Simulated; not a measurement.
# Cs4Ga2As4, a composed functional: a self-consistent calculation at fixed positions

Program: an electronic-structure code (development build), plane waves with its own PAW datasets. The cell is a known structure type with other elements put in, then strained and with its atoms displaced. It was generated, and needn't be a real material.

## Input

Lengths are in Å, energies in eV and positions fractional. Keys for the starting density, mixing and convergence are left out.

```yaml
crystal:
  lattice:
    - [0.051922, -0.046664, 6.507685]
    - [7.276462, -3.886927, 3.339689]
    - [7.200804, 3.841702, -3.223027]
  atoms:
    - { symbol: Cs, position: [0.320807, 0.020491, 0.672002] }
    - { symbol: Cs, position: [0.669485, 0.961004, 0.307383] }
    - { symbol: Cs, position: [0.13811, 0.690614, 0.999067] }
    - { symbol: Cs, position: [0.863235, 0.328808, 0.018942] }
    - { symbol: Ga, position: [0.233058, 0.493698, 0.508555] }
    - { symbol: Ga, position: [0.731841, 0.508486, 0.507388] }
    - { symbol: As, position: [0.317783, 0.76032, 0.432] }
    - { symbol: As, position: [0.629314, 0.270087, 0.542514] }
    - { symbol: As, position: [0.201502, 0.423358, 0.772239] }
    - { symbol: As, position: [0.871622, 0.519295, 0.258852] }
kpoints:
  mp_grid: { grid: [4, 3, 3], shift: [0.5, 0.0, 0.0] }
magnetization:
  spin_polarized: false
scf:
  occupations: { method: fermi_dirac }
  lower_state_search: "off"
hamiltonian:
  pseudopotentials: { kind: paw }
  xc: { exchange: { b88: 0.37, pbe: 0.63 }, correlation: pbesol }
basis:
  ecutwfc: 420
```

## Result

- Free energy: -49812.7394 eV per cell, -4981.2739 eV per atom (its zero depends on the PAW datasets)
- Energy extrapolated to zero smearing: -49812.5874 eV per cell
- Valence electrons: 122
- k-points at the start of the run: 18
- Spin: not polarised

Electrons near each atom are the smooth valence density's integral over a sphere (radii in Å: Cs 1.40, Ga 1.40, As 1.40). The spheres may overlap, only waves up to 11 Å⁻¹ are summed, and the values aren't ionic charges.

| Atom | Electrons |
|---|---|
| Cs 1 | 6.71 |
| Cs 2 | 6.70 |
| Cs 3 | 6.69 |
| Cs 4 | 6.71 |
| Ga 5 | 12.36 |
| Ga 6 | 12.12 |
| As 7 | 14.05 |
| As 8 | 14.06 |
| As 9 | 14.07 |
| As 10 | 14.07 |

Long-wave Fourier components of the smooth valence density, as its integral over the cell times exp(-iG·r), in electrons:

| h k l | d, Å | Re | Im |
|---|---|---|---|
| 0 1 1 | 7.238 | 31.3 | -0.57 |
| 0 1 0 | 6.802 | -42.8 | -3.33 |
| 0 0 1 | 6.768 | -40.4 | -2.19 |
| 1 1 0 | 5.970 | -0.77 | 1.41 |
| 1 0 -1 | 5.899 | -1.02 | 5.55 |
| 1 1 -1 | 5.000 | 1.72 | 0.94 |
| 1 0 0 | 4.930 | 0.75 | -5.54 |
| 1 2 0 | 4.145 | 19.0 | 2.89 |
| 0 2 1 | 4.097 | -17.2 | -3.49 |
| 1 1 1 | 4.090 | -26.4 | 0.02 |
| 1 0 -2 | 4.083 | -22.4 | 0.01 |
| 0 1 2 | 4.075 | -25.3 | 0.30 |
| 1 -1 -1 | 4.059 | 18.0 | -5.16 |
| 1 2 1 | 3.906 | 3.90 | 3.40 |

This state isn't known to be the ground state.
